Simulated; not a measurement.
# PO6H6, a composed functional: a self-consistent calculation at fixed positions

Program: an electronic-structure code (development build), plane waves with its own PAW datasets. The system is an isolated atom, molecule or cluster in a periodic box.

## Input

Lengths are in Å, energies in eV and positions fractional. Keys for the starting density, mixing and convergence are left out.

```yaml
crystal:
  lattice:
    - [15.576976, 0.0, 0.0]
    - [0.0, 15.576976, 0.0]
    - [0.0, 0.0, 15.576976]
  atoms:
    - { symbol: P, position: [0.5, 0.5, 0.5] }
    - { symbol: O, position: [0.604230699, 0.5, 0.5] }
    - { symbol: H, position: [0.630551597, 0.5, 0.556493634] }
    - { symbol: O, position: [0.5, 0.604230699, 0.5] }
    - { symbol: H, position: [0.5, 0.630551597, 0.556493634] }
    - { symbol: O, position: [0.395769301, 0.5, 0.5] }
    - { symbol: H, position: [0.369448403, 0.5, 0.556493634] }
    - { symbol: O, position: [0.5, 0.395769301, 0.5] }
    - { symbol: H, position: [0.5, 0.369448403, 0.556493634] }
    - { symbol: O, position: [0.5, 0.5, 0.604230699] }
    - { symbol: H, position: [0.5, 0.556493634, 0.630551597] }
    - { symbol: O, position: [0.5, 0.5, 0.395769301] }
    - { symbol: H, position: [0.5, 0.556493634, 0.369448403] }
kpoints:
  mp_grid: { grid: [1, 1, 1], shift: [0.0, 0.0, 0.0] }
magnetization:
  spin_polarized: true
scf:
  occupations: { method: gaussian, width: 0.1659 }
hamiltonian:
  pseudopotentials: { kind: paw }
  xc: { exchange: r2scan, correlation: pbe }
basis:
  ecutwfc: 500
```

## Result

- Free energy: -4263.9077 eV per cell, -327.9929 eV per atom (its zero depends on the PAW datasets)
- Energy extrapolated to zero smearing: -4263.9075 eV per cell
- Valence electrons: 47
- k-points at the start of the run: 1
- Spin: collinear
- Total spin moment of the cell: about 1.0 μB

Electrons near each atom are the smooth valence density's integral over a sphere (radii in Å: P 1.39, O 0.95, H 0.66). The spheres may overlap, only waves up to 11 Å⁻¹ are summed, and the values aren't ionic charges. The spin moments are the program's own, from other spheres that don't overlap.

| Atom | Electrons | Spin moment, μB |
|---|---|---|
| P 1 | 10.55 | -0.01 |
| O 2 | 5.98 | 0.10 |
| H 3 | 1.05 | 0.00 |
| O 4 | 6.01 | 0.08 |
| H 5 | 1.06 | 0.00 |
| O 6 | 5.98 | 0.10 |
| H 7 | 1.05 | 0.00 |
| O 8 | 5.97 | 0.11 |
| H 9 | 1.04 | 0.00 |
| O 10 | 6.09 | 0.00 |
| H 11 | 1.06 | 0.00 |
| O 12 | 6.06 | 0.00 |
| H 13 | 1.04 | 0.00 |

Long-wave Fourier components of the smooth valence density, as its integral over the cell times exp(-iG·r), in electrons:

| h k l | d, Å | Re | Im |
|---|---|---|---|
| 0 0 1 | 15.577 | -43.0 | 0.96 |
| 0 1 0 | 15.577 | -43.1 | 0.52 |
| 1 0 0 | 15.577 | -43.2 | 0.00 |
| 0 1 1 | 11.015 | 39.2 | -1.20 |
| 0 1 -1 | 11.015 | 39.2 | 0.43 |
| 1 0 1 | 11.015 | 39.3 | -0.82 |
| 1 0 -1 | 11.015 | 39.3 | 0.82 |
| 1 1 0 | 11.015 | 39.4 | -0.51 |
| 1 -1 0 | 11.015 | 39.4 | 0.51 |
| 1 1 1 | 8.993 | -35.6 | 1.06 |
| 1 1 -1 | 8.993 | -35.7 | -0.30 |
| 1 -1 1 | 8.993 | -35.7 | 0.30 |
| 1 -1 -1 | 8.993 | -35.6 | -1.06 |
| 0 0 2 | 7.788 | 32.9 | -1.70 |

This state isn't known to be the ground state.
